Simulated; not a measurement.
# Ru2O4, r2SCAN: a self-consistent calculation at fixed positions

Program: an electronic-structure code (development build), plane waves with its own PAW datasets. The cell is disordered. It was generated, and needn't be a real material.

## Input

Lengths are in Å, energies in eV and positions fractional. Keys for the starting density, mixing and convergence are left out.

```yaml
crystal:
  lattice:
    - [4.658739, -0.066632, 0.457443]
    - [0.210522, 4.220918, 0.335739]
    - [-0.874236, -0.093742, 3.318637]
  atoms:
    - { symbol: Ru, position: [0.041737, 0.390157, 0.145991] }
    - { symbol: Ru, position: [0.492645, 0.162543, 0.746993] }
    - { symbol: O, position: [0.239494, 0.692322, 0.683332] }
    - { symbol: O, position: [0.747535, 0.604133, 0.578442] }
    - { symbol: O, position: [0.936455, 0.994166, 0.583412] }
    - { symbol: O, position: [0.891624, 0.895186, 0.079495] }
kpoints:
  mp_grid: { grid: [4, 4, 5], shift: [0.0, 0.5, 0.5] }
magnetization:
  spin_polarized: false
scf:
  occupations: { method: gaussian, width: 0.0139 }
  lower_state_search: "off"
hamiltonian:
  pseudopotentials: { kind: paw }
  xc: r2scan
basis:
  ecutwfc: 500
```

## Result

- Free energy: -14038.6487 eV per cell, -2339.7748 eV per atom (its zero depends on the PAW datasets)
- Energy extrapolated to zero smearing: -14038.6483 eV per cell
- Valence electrons: 56
- k-points at the start of the run: 40
- Spin: not polarised

Electrons near each atom are the smooth valence density's integral over a sphere (radii in Å: Ru 1.40, O 0.95). The spheres may overlap, only waves up to 11 Å⁻¹ are summed, and the values aren't ionic charges.

| Atom | Electrons |
|---|---|
| Ru 1 | 14.71 |
| Ru 2 | 14.62 |
| O 3 | 5.42 |
| O 4 | 5.43 |
| O 5 | 5.45 |
| O 6 | 5.50 |

Long-wave Fourier components of the smooth valence density, as the integral over the cell of the density times exp(-iG·r), in electrons:

| h k l | d, Å | Re | Im |
|---|---|---|---|
| 1 0 0 | 4.617 | 8.51 | 1.43 |
| 0 1 0 | 4.231 | 0.10 | -6.83 |
| 0 0 1 | 3.386 | 0.26 | 8.63 |
| 1 1 0 | 3.199 | -8.36 | 8.54 |
| 1 -1 0 | 3.045 | -3.28 | -1.17 |
| 1 0 -1 | 2.967 | 4.36 | 13.4 |
| 0 1 1 | 2.703 | -1.83 | 2.53 |
| 0 1 -1 | 2.589 | -0.76 | -11.7 |
| 1 0 1 | 2.543 | 5.21 | -15.9 |
| 1 -1 -1 | 2.437 | -14.3 | 7.36 |
| 1 1 -1 | 2.421 | 2.22 | -2.72 |
| 2 0 0 | 2.308 | 9.42 | 2.36 |
| 1 1 1 | 2.240 | -12.2 | 5.80 |
| 1 -1 1 | 2.124 | 7.06 | 2.05 |

This state isn't known to be the ground state.
